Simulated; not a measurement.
# Be4Te4S4, PBE: a self-consistent calculation at fixed positions

Program: an electronic-structure code (development build), plane waves with its own PAW datasets. The cell is a known structure type with other elements put in, then strained and with its atoms displaced. It was generated, and needn't be a real material.

## Input

Lengths are in Å, energies in eV and positions fractional. Keys for the starting density, mixing and convergence are left out.

```yaml
crystal:
  lattice:
    - [0.064339, 4.746794, 5.011371]
    - [4.940229, 0.044061, 5.031648]
    - [4.935327, 4.762169, 0.048963]
  atoms:
    - { symbol: Be, position: [0.392708, 0.396277, 0.420177] }
    - { symbol: Be, position: [0.778498, 0.41447, 0.378431] }
    - { symbol: Be, position: [0.406679, 0.398531, 0.800097] }
    - { symbol: Be, position: [0.398075, 0.81437, 0.372782] }
    - { symbol: Te, position: [0.110496, 0.127653, 0.143053] }
    - { symbol: Te, position: [0.600961, 0.140565, 0.138872] }
    - { symbol: Te, position: [0.13277, 0.110292, 0.6263] }
    - { symbol: Te, position: [0.132655, 0.589457, 0.154162] }
    - { symbol: S, position: [0.648485, 0.620759, 0.64738] }
    - { symbol: S, position: [0.11554, 0.631346, 0.640491] }
    - { symbol: S, position: [0.607553, 0.662922, 0.087837] }
    - { symbol: S, position: [0.648136, 0.100959, 0.629298] }
kpoints:
  mp_grid: { grid: [3, 3, 3], shift: [0.5, 0.0, 0.0] }
magnetization:
  spin_polarized: false
scf:
  occupations: { method: fermi_dirac }
  lower_state_search: "off"
hamiltonian:
  pseudopotentials: { kind: paw }
  xc: pbe
basis:
  ecutwfc: 420
```

## Result

- Free energy: -31898.6110 eV per cell, -2658.2176 eV per atom (its zero depends on the PAW datasets)
- Energy extrapolated to zero smearing: -31898.4823 eV per cell
- Valence electrons: 96
- k-points at the start of the run: 14
- Spin: not polarised

Electrons near each atom are the smooth valence density's integral over a sphere (radii in Å: Be 1.31, Te 1.40, S 1.32). The spheres may overlap, only waves up to 11 Å⁻¹ are summed, and the values aren't ionic charges.

| Atom | Electrons |
|---|---|
| Be 1 | 1.91 |
| Be 2 | 1.83 |
| Be 3 | 1.88 |
| Be 4 | 1.90 |
| Te 5 | 14.00 |
| Te 6 | 13.98 |
| Te 7 | 13.92 |
| Te 8 | 13.98 |
| S 9 | 5.11 |
| S 10 | 5.26 |
| S 11 | 5.24 |
| S 12 | 5.22 |

Long-wave Fourier components of the smooth valence density, as its integral over the cell times exp(-iG·r), in electrons:

| h k l | d, Å | Re | Im |
|---|---|---|---|
| 1 1 1 | 5.689 | 9.48 | 12.3 |
| 0 1 0 | 5.619 | 8.58 | -14.4 |
| 0 0 1 | 5.616 | 7.29 | -15.0 |
| 1 0 0 | 5.591 | 8.59 | -14.0 |
| 1 1 0 | 4.997 | -1.21 | -0.10 |
| 0 1 1 | 4.905 | -5.53 | 0.29 |
| 1 0 1 | 4.732 | -4.93 | 0.44 |
| 1 2 1 | 3.525 | 0.41 | -2.13 |
| 1 0 -1 | 3.476 | 0.29 | 1.02 |
| 2 1 1 | 3.446 | 0.59 | -1.13 |
| 1 1 2 | 3.427 | 0.46 | -1.86 |
| 0 1 -1 | 3.426 | 1.31 | -2.52 |
| 1 -1 0 | 3.385 | 0.71 | 0.82 |
| 2 2 1 | 3.012 | -11.1 | 8.62 |

This state isn't known to be the ground state.
